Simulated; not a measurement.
# O3FeSr2, a composed functional: a self-consistent calculation at fixed positions

Program: an electronic-structure code (development build), plane waves with its own PAW datasets. The cell is a known structure type with other elements put in, at an estimated volume. It was generated, and needn't be a real material.

## Input

Lengths are in Å, energies in eV and positions fractional. Keys for the starting density, mixing and convergence are left out.

```yaml
crystal:
  lattice:
    - [0.0, 3.553982, 0.0]
    - [4.00187, 0.0, 0.0]
    - [2.000935, 1.776991, -6.450693]
  atoms:
    - { symbol: O, position: [0.0, 0.5, 0.0] }
    - { symbol: Fe, position: [0.0, 0.0, 0.0], spin: 4.0 }
    - { symbol: O, position: [0.161, 0.161, 0.678] }
    - { symbol: O, position: [0.839, 0.839, 0.322] }
    - { symbol: Sr, position: [0.353, 0.353, 0.294] }
    - { symbol: Sr, position: [0.647, 0.647, 0.706] }
kpoints:
  mp_grid: { grid: [3, 3, 2], shift: [0, 0, 0] }
magnetization:
  spin_polarized: true
scf:
  occupations: { method: fermi_dirac }
hamiltonian:
  pseudopotentials: { kind: paw }
  xc: { preset: r2scan0, exx: 0.092 }
basis:
  ecutwfc: 500
```

## Result

- Free energy: -13307.6515 eV per cell, -2217.9419 eV per atom (its zero depends on the PAW datasets)
- Energy extrapolated to zero smearing: -13307.6515 eV per cell
- Valence electrons: 54
- k-points at the start of the run: 10
- Spin: collinear
- Total spin moment of the cell: about 4.0 μB

Electrons near each atom are the smooth valence density's integral over a sphere (radii in Å: O 0.95, Fe 1.40, Sr 1.40). The spheres may overlap, only waves up to 11 Å⁻¹ are summed, and the values aren't ionic charges. The spin moments are the program's own, from other spheres that don't overlap.

| Atom | Electrons | Spin moment, μB |
|---|---|---|
| O 1 | 5.75 | 0.15 |
| Fe 2 | 15.53 | 3.46 |
| O 3 | 5.67 | 0.10 |
| O 4 | 5.67 | 0.10 |
| Sr 5 | 8.10 | 0.00 |
| Sr 6 | 8.10 | 0.00 |

Long-wave Fourier components of the smooth valence density, as its integral over the cell times exp(-iG·r), in electrons:

| h k l | d, Å | Re | Im |
|---|---|---|---|
| 0 0 1 | 6.451 | 10.8 | 0.00 |
| 0 1 0 | 3.822 | 5.80 | 0.00 |
| 0 1 1 | 3.822 | 5.80 | 0.00 |
| 1 0 0 | 3.426 | 15.7 | 0.00 |
| 1 0 1 | 3.426 | 15.7 | 0.00 |
| 0 0 2 | 3.225 | 1.87 | 0.00 |
| 0 1 2 | 2.930 | 6.07 | 0.00 |
| 0 1 -1 | 2.930 | 6.07 | 0.00 |
| 1 0 -1 | 2.740 | 14.1 | 0.00 |
| 1 0 2 | 2.740 | 14.1 | 0.00 |
| 1 1 1 | 2.657 | 22.6 | 0.00 |
| 1 -1 0 | 2.657 | 22.6 | 0.00 |
| 1 1 0 | 2.457 | 0.65 | 0.00 |
| 1 1 2 | 2.457 | 0.65 | 0.00 |

This state isn't known to be the ground state. A hybrid can settle in a wrong state on a partly filled d or f shell, so these values are doubtful.
